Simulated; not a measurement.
# Cl9Mn3Ru3, a composed functional +U: a self-consistent calculation at fixed positions

Program: an electronic-structure code (development build), plane waves with its own PAW datasets. The cell is a known structure type with other elements put in, then strained and with its atoms displaced. It was generated, and needn't be a real material.

## Input

Lengths are in Å, energies in eV and positions fractional. Keys for the starting density, mixing and convergence are left out.

```yaml
crystal:
  lattice:
    - [3.340956, 5.877931, -0.075471]
    - [-3.378071, 5.899359, 0.009843]
    - [-0.094826, -3.973373, 8.508543]
  atoms:
    - { symbol: Cl, position: [0.011171, 0.021758, 0.506656] }
    - { symbol: Cl, position: [0.46866, 0.062834, 0.493784] }
    - { symbol: Cl, position: [0.035313, 0.485476, 0.494856] }
    - { symbol: Cl, position: [0.20376, 0.20533, 0.195073] }
    - { symbol: Cl, position: [0.770595, 0.205254, 0.166751] }
    - { symbol: Cl, position: [0.195608, 0.78068, 0.185049] }
    - { symbol: Mn, position: [0.12652, 0.107647, 0.358841] }
    - { symbol: Mn, position: [0.05146, 0.992006, 0.991077] }
    - { symbol: Ru, position: [0.707264, 0.738322, 0.14425] }
    - { symbol: Cl, position: [0.81826, 0.787608, 0.818994] }
    - { symbol: Cl, position: [0.233285, 0.815861, 0.823455] }
    - { symbol: Cl, position: [0.799975, 0.250989, 0.828952] }
    - { symbol: Ru, position: [0.519958, 0.480819, 0.505871] }
    - { symbol: Mn, position: [0.870201, 0.894471, 0.621878] }
    - { symbol: Ru, position: [0.302022, 0.288987, 0.85836] }
kpoints:
  mp_grid: { grid: [3, 3, 2], shift: [0.0, 0.0, 0.0] }
magnetization:
  spin_polarized: false
scf:
  occupations: { method: fermi_dirac }
  lower_state_search: "off"
hamiltonian:
  pseudopotentials: { kind: paw }
  xc: { exchange: r2scan, correlation: pbesol }
  hubbard:
    projectors: all-electron-ortho-atomic
    sites: [{ species: Mn, l: d, u_eff: 3.5 }]
basis:
  ecutwfc: 500
```

## Result

- Free energy: -39179.8896 eV per cell, -2611.9926 eV per atom (its zero depends on the PAW datasets)
- Energy extrapolated to zero smearing: -39179.4978 eV per cell
- Valence electrons: 156
- k-points at the start of the run: 10
- Spin: not polarised

Electrons near each atom are the smooth valence density's integral over a sphere (radii in Å: Cl 1.28, Mn 1.40, Ru 1.40). The spheres may overlap, only waves up to 11 Å⁻¹ are summed, and the values aren't ionic charges.

| Atom | Electrons |
|---|---|
| Cl 1 | 6.39 |
| Cl 2 | 6.44 |
| Cl 3 | 6.34 |
| Cl 4 | 6.45 |
| Cl 5 | 6.30 |
| Cl 6 | 6.40 |
| Mn 7 | 15.35 |
| Mn 8 | 15.06 |
| Ru 9 | 14.39 |
| Cl 10 | 6.29 |
| Cl 11 | 6.48 |
| Cl 12 | 6.31 |
| Ru 13 | 14.40 |
| Mn 14 | 14.51 |
| Ru 15 | 14.39 |

Eigenvalues of the Hubbard occupation matrices (for one spin):

- Mn 7 3d: 0.20 0.23 0.49 0.97 0.98
- Mn 8 3d: 0.18 0.23 0.44 0.98 0.99
- Mn 14 3d: 0.10 0.12 0.75 0.96 0.97

Long-wave Fourier components of the smooth valence density, as its integral over the cell times exp(-iG·r), in electrons:

| h k l | d, Å | Re | Im |
|---|---|---|---|
| 0 0 1 | 8.484 | -4.11 | -0.42 |
| 1 1 -1 | 5.751 | 24.7 | -6.90 |
| 0 1 0 | 5.723 | 29.5 | -4.62 |
| 1 0 0 | 5.638 | 24.4 | -5.06 |
| 1 0 -1 | 5.348 | 9.87 | -2.35 |
| 1 1 0 | 5.321 | 11.7 | -1.44 |
| 0 1 -1 | 5.283 | 8.66 | 7.36 |
| 1 1 -2 | 4.346 | 4.42 | 0.77 |
| 0 1 1 | 4.343 | 6.53 | 1.85 |
| 0 0 2 | 4.242 | 12.9 | 1.42 |
| 1 0 1 | 4.236 | 2.89 | -3.47 |
| 1 0 -2 | 3.885 | -33.9 | -2.71 |
| 1 1 1 | 3.830 | -30.5 | -1.20 |
| 0 1 -2 | 3.810 | -30.3 | -1.97 |

This state isn't known to be the ground state.
